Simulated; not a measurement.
# Fe2Sb2, PBEsol +U: a self-consistent calculation at fixed positions

Program: an electronic-structure code (development build), plane waves with its own PAW datasets. The cell is a known structure type with other elements put in, at an estimated volume. It was generated, and needn't be a real material.

## Input

Lengths are in Å, energies in eV and positions fractional. Keys for the starting density, mixing and convergence are left out.

```yaml
crystal:
  lattice:
    - [2.82453762, 2.82453762, 0.0]
    - [-2.82453762, 2.82453762, 0.0]
    - [0.0, 0.0, 5.64907523]
  atoms:
    - { symbol: Fe, position: [0.0, 0.0, 0.0], spin: 5.0 }
    - { symbol: Fe, position: [0.5, 0.5, 0.5], spin: 5.0 }
    - { symbol: Sb, position: [0.0, 0.0, 0.5] }
    - { symbol: Sb, position: [0.5, 0.5, 0.0] }
kpoints:
  mp_grid: { grid: [5, 5, 3], shift: [0.0, 0.0, 0.5] }
magnetization:
  spin_polarized: true
scf:
  occupations: { method: gaussian, width: 0.0104 }
hamiltonian:
  pseudopotentials: { kind: paw }
  xc: pbesol
  hubbard:
    projectors: all-electron-ortho-atomic
    sites: [{ species: Fe, l: d, u_eff: 2.31 }]
basis:
  ecutwfc: 420
```

## Result

- Free energy: -21709.1770 eV per cell, -5427.2943 eV per atom (its zero depends on the PAW datasets)
- Energy extrapolated to zero smearing: -21709.1769 eV per cell
- Valence electrons: 62
- k-points at the start of the run: 38 (the crystal's symmetry wasn't imposed)
- Spin: collinear
- Total spin moment of the cell: about 6.1 μB

Electrons near each atom are the smooth valence density's integral over a sphere (radii in Å: Fe 1.40, Sb 1.40). The spheres may overlap, only waves up to 11 Å⁻¹ are summed, and the values aren't ionic charges. The spin moments are the program's own, from other spheres that don't overlap.

| Atom | Electrons | Spin moment, μB |
|---|---|---|
| Fe 1 | 15.16 | 3.10 |
| Fe 2 | 15.15 | 3.13 |
| Sb 3 | 13.11 | -0.07 |
| Sb 4 | 13.10 | -0.16 |

Long-wave Fourier components of the smooth valence density, as its integral over the cell times exp(-iG·r), in electrons:

| h k l | d, Å | Re | Im |
|---|---|---|---|
| 0 0 1 | 5.649 | 0.03 | 0.00 |
| 0 1 0 | 3.994 | -0.02 | 0.00 |
| 1 0 0 | 3.994 | -0.02 | 0.00 |
| 0 1 1 | 3.261 | 4.81 | 0.00 |
| 0 1 -1 | 3.261 | 4.81 | 0.00 |
| 1 0 1 | 3.261 | 4.81 | 0.00 |
| 1 0 -1 | 3.261 | 4.81 | 0.00 |
| 1 1 0 | 2.825 | 38.5 | 0.00 |
| 1 -1 0 | 2.825 | 38.7 | 0.00 |
| 0 0 2 | 2.825 | 38.7 | 0.00 |
| 1 -1 1 | 2.526 | -0.10 | 0.00 |
| 1 -1 -1 | 2.526 | -0.10 | 0.00 |
| 0 1 2 | 2.306 | 0.08 | 0.00 |
| 0 1 -2 | 2.306 | 0.08 | 0.00 |

This state isn't known to be the ground state.
